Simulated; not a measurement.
# Dy2F6, PBE: a self-consistent calculation at fixed positions

Program: an electronic-structure code (development build), plane waves with its own PAW datasets. The cell is disordered. It was generated, and needn't be a real material.

## Input

Lengths are in Å, energies in eV and positions fractional. Keys for the starting density, mixing and convergence are left out.

```yaml
crystal:
  lattice:
    - [4.945494, 0.273838, -0.174669]
    - [0.048942, 4.597848, -0.537136]
    - [0.709905, 0.105413, 5.018756]
  atoms:
    - { symbol: Dy, position: [0.129042, 0.640659, 0.597585] }
    - { symbol: Dy, position: [0.66011, 0.825477, 0.150177] }
    - { symbol: F, position: [0.887981, 0.304286, 0.943957] }
    - { symbol: F, position: [0.175167, 0.713158, 0.096458] }
    - { symbol: F, position: [0.830981, 0.141326, 0.639892] }
    - { symbol: F, position: [0.19403, 0.100994, 0.336114] }
    - { symbol: F, position: [0.907033, 0.288403, 0.27451] }
    - { symbol: F, position: [0.57383, 0.351802, 0.38487] }
kpoints:
  mp_grid: { grid: [4, 4, 4], shift: [0.5, 0.5, 0.0] }
magnetization:
  spin_polarized: false
scf:
  occupations: { method: fermi_dirac }
  lower_state_search: "off"
hamiltonian:
  pseudopotentials: { kind: paw }
  xc: pbe
basis:
  ecutwfc: 420
```

## Result

- Free energy: -26049.9239 eV per cell, -3256.2405 eV per atom (its zero depends on the PAW datasets)
- Energy extrapolated to zero smearing: -26049.0790 eV per cell
- Valence electrons: 82
- k-points at the start of the run: 32
- Spin: not polarised

Electrons near each atom are the smooth valence density's integral over a sphere (radii in Å: Dy 1.40, F 0.96). The spheres may overlap, only waves up to 11 Å⁻¹ are summed, and the values aren't ionic charges.

| Atom | Electrons |
|---|---|
| Dy 1 | 17.73 |
| Dy 2 | 17.73 |
| F 3 | 6.68 |
| F 4 | 6.71 |
| F 5 | 6.66 |
| F 6 | 6.70 |
| F 7 | 6.73 |
| F 8 | 6.71 |

Long-wave Fourier components of the smooth valence density, as its integral over the cell times exp(-iG·r), in electrons:

| h k l | d, Å | Re | Im |
|---|---|---|---|
| 0 0 1 | 5.016 | -5.74 | -16.6 |
| 1 0 0 | 4.912 | 15.2 | 6.20 |
| 0 1 0 | 4.595 | -2.56 | 6.55 |
| 1 0 1 | 3.727 | 1.78 | 23.2 |
| 0 1 -1 | 3.572 | 5.13 | 14.9 |
| 1 1 0 | 3.498 | 5.71 | 3.66 |
| 1 0 -1 | 3.326 | -12.2 | 0.61 |
| 0 1 1 | 3.229 | 6.50 | -0.33 |
| 1 -1 0 | 3.229 | -17.4 | 12.2 |
| 1 -1 1 | 2.915 | 5.24 | -2.75 |
| 1 1 1 | 2.874 | -22.6 | -1.89 |
| 1 1 -1 | 2.864 | 2.95 | -21.1 |
| 1 -1 -1 | 2.551 | 2.49 | 21.2 |
| 0 0 2 | 2.508 | -1.32 | -16.7 |

This state isn't known to be the ground state.
